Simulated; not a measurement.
# Rb7H7, PBE: a self-consistent calculation at fixed positions

Program: an electronic-structure code (development build), plane waves with its own PAW datasets. The cell is a slab in vacuum. It was generated, and needn't be a real material.

## Input

Lengths are in Å, energies in eV and positions fractional. Keys for the starting density, mixing and convergence are left out.

```yaml
crystal:
  lattice:
    - [4.294968, 0.0, 0.0]
    - [-0.194962, -4.221722, 0.0]
    - [0.0, 0.0, 30.444151]
  atoms:
    - { symbol: Rb, position: [0.220029, 0.735065, 0.04696] }
    - { symbol: Rb, position: [0.72078, 0.191888, 0.148838] }
    - { symbol: Rb, position: [0.258728, 0.693683, 0.240317] }
    - { symbol: Rb, position: [0.673511, 0.058165, 0.334967] }
    - { symbol: Rb, position: [0.194459, 0.649931, 0.431549] }
    - { symbol: Rb, position: [0.69607, 0.137252, 0.523117] }
    - { symbol: Rb, position: [0.196992, 0.637203, 0.621127] }
    - { symbol: H, position: [0.790834, 0.205817, 0.044325] }
    - { symbol: H, position: [0.273303, 0.758236, 0.138463] }
    - { symbol: H, position: [0.697855, 0.204674, 0.237435] }
    - { symbol: H, position: [0.250795, 0.652198, 0.334077] }
    - { symbol: H, position: [0.720934, 0.125033, 0.432543] }
    - { symbol: H, position: [0.246558, 0.622746, 0.527429] }
    - { symbol: H, position: [0.679259, 0.085098, 0.624662] }
kpoints:
  mp_grid: { grid: [4, 4, 1], shift: [0.5, 0.0, 0.0] }
magnetization:
  spin_polarized: false
scf:
  occupations: { method: fermi_dirac }
  lower_state_search: "off"
hamiltonian:
  pseudopotentials: { kind: paw }
  xc: pbe
basis:
  ecutwfc: 420
```

## Result

- Free energy: -22983.9961 eV per cell, -1641.7140 eV per atom (its zero depends on the PAW datasets)
- Energy extrapolated to zero smearing: -22983.9960 eV per cell
- Valence electrons: 70
- k-points at the start of the run: 8
- Spin: not polarised

Electrons near each atom are the smooth valence density's integral over a sphere (radii in Å: Rb 1.40, H 0.66). The spheres may overlap, only waves up to 11 Å⁻¹ are summed, and the values aren't ionic charges.

| Atom | Electrons |
|---|---|
| Rb 1 | 7.46 |
| Rb 2 | 7.47 |
| Rb 3 | 7.46 |
| Rb 4 | 7.47 |
| Rb 5 | 7.46 |
| Rb 6 | 7.46 |
| Rb 7 | 7.45 |
| H 8 | 0.59 |
| H 9 | 0.60 |
| H 10 | 0.61 |
| H 11 | 0.62 |
| H 12 | 0.61 |
| H 13 | 0.61 |
| H 14 | 0.59 |

Long-wave Fourier components of the smooth valence density, as its integral over the cell times exp(-iG·r), in electrons:

| h k l | d, Å | Re | Im |
|---|---|---|---|
| 0 0 1 | 30.444 | -15.0 | -25.0 |
| 0 0 2 | 15.222 | 7.11 | -12.6 |
| 0 0 3 | 10.148 | -0.02 | 0.48 |
| 0 0 4 | 7.611 | -2.97 | -5.74 |
| 0 0 5 | 6.089 | 3.89 | -7.13 |
| 0 0 6 | 5.074 | 2.18 | -0.02 |
| 0 0 7 | 4.349 | -4.12 | -7.71 |
| 1 0 0 | 4.290 | -1.89 | -5.20 |
| 1 0 1 | 4.248 | 2.86 | 2.33 |
| 1 0 -1 | 4.248 | -0.65 | -4.67 |
| 0 1 0 | 4.222 | 2.48 | 7.65 |
| 0 1 1 | 4.182 | 0.73 | -4.32 |
| 0 1 -1 | 4.182 | -0.74 | 4.51 |
| 1 0 2 | 4.130 | 0.58 | -2.75 |

This state isn't known to be the ground state.
